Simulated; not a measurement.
# YHg3, r2SCAN: a self-consistent calculation at fixed positions

Program: an electronic-structure code (development build), plane waves with its own PAW datasets. The cell is a known structure type with other elements put in, at an estimated volume. It was generated, and needn't be a real material.

## Input

Lengths are in Å, energies in eV and positions fractional. Keys for the starting density, mixing and convergence are left out.

```yaml
crystal:
  lattice:
    - [4.622154, 0.0, 0.0]
    - [0.0, 4.622154, 0.0]
    - [0.0, 0.0, 4.622154]
  atoms:
    - { symbol: "Y", position: [0.0, 0.0, 0.0] }
    - { symbol: Hg, position: [0.0, 0.5, 0.5] }
    - { symbol: Hg, position: [0.5, 0.0, 0.5] }
    - { symbol: Hg, position: [0.5, 0.5, 0.0] }
kpoints:
  mp_grid: { grid: [4, 4, 4], shift: [0.0, 0.0, 0.0] }
magnetization:
  spin_polarized: false
scf:
  occupations: { method: gaussian, width: 0.0102 }
  lower_state_search: "off"
hamiltonian:
  pseudopotentials: { kind: paw }
  xc: r2scan
basis:
  ecutwfc: 500
```

## Result

- Free energy: -45344.5873 eV per cell, -11336.1468 eV per atom (its zero depends on the PAW datasets)
- Energy extrapolated to zero smearing: -45344.5867 eV per cell
- Valence electrons: 71
- k-points at the start of the run: 10
- Spin: not polarised

Electrons near each atom are the smooth valence density's integral over a sphere (radii in Å: Y 1.40, Hg 1.40). The spheres may overlap, only waves up to 11 Å⁻¹ are summed, and the values aren't ionic charges.

| Atom | Electrons |
|---|---|
| Y 1 | 8.71 |
| Hg 2 | 18.61 |
| Hg 3 | 18.61 |
| Hg 4 | 18.61 |

Long-wave Fourier components of the smooth valence density, as the integral over the cell of the density times exp(-iG·r), in electrons:

| h k l | d, Å | Re | Im |
|---|---|---|---|
| 0 0 1 | 4.622 | -8.63 | 0.00 |
| 0 1 0 | 4.622 | -8.63 | 0.00 |
| 1 0 0 | 4.622 | -8.63 | 0.00 |
| 0 1 1 | 3.268 | -7.78 | 0.00 |
| 0 1 -1 | 3.268 | -7.78 | 0.00 |
| 1 0 1 | 3.268 | -7.78 | 0.00 |
| 1 0 -1 | 3.268 | -7.78 | 0.00 |
| 1 1 0 | 3.268 | -7.78 | 0.00 |
| 1 -1 0 | 3.268 | -7.78 | 0.00 |
| 1 1 1 | 2.669 | 38.1 | 0.00 |
| 1 1 -1 | 2.669 | 38.1 | 0.00 |
| 1 -1 1 | 2.669 | 38.1 | 0.00 |
| 1 -1 -1 | 2.669 | 38.1 | 0.00 |
| 0 0 2 | 2.311 | 32.3 | 0.00 |

This state isn't known to be the ground state.
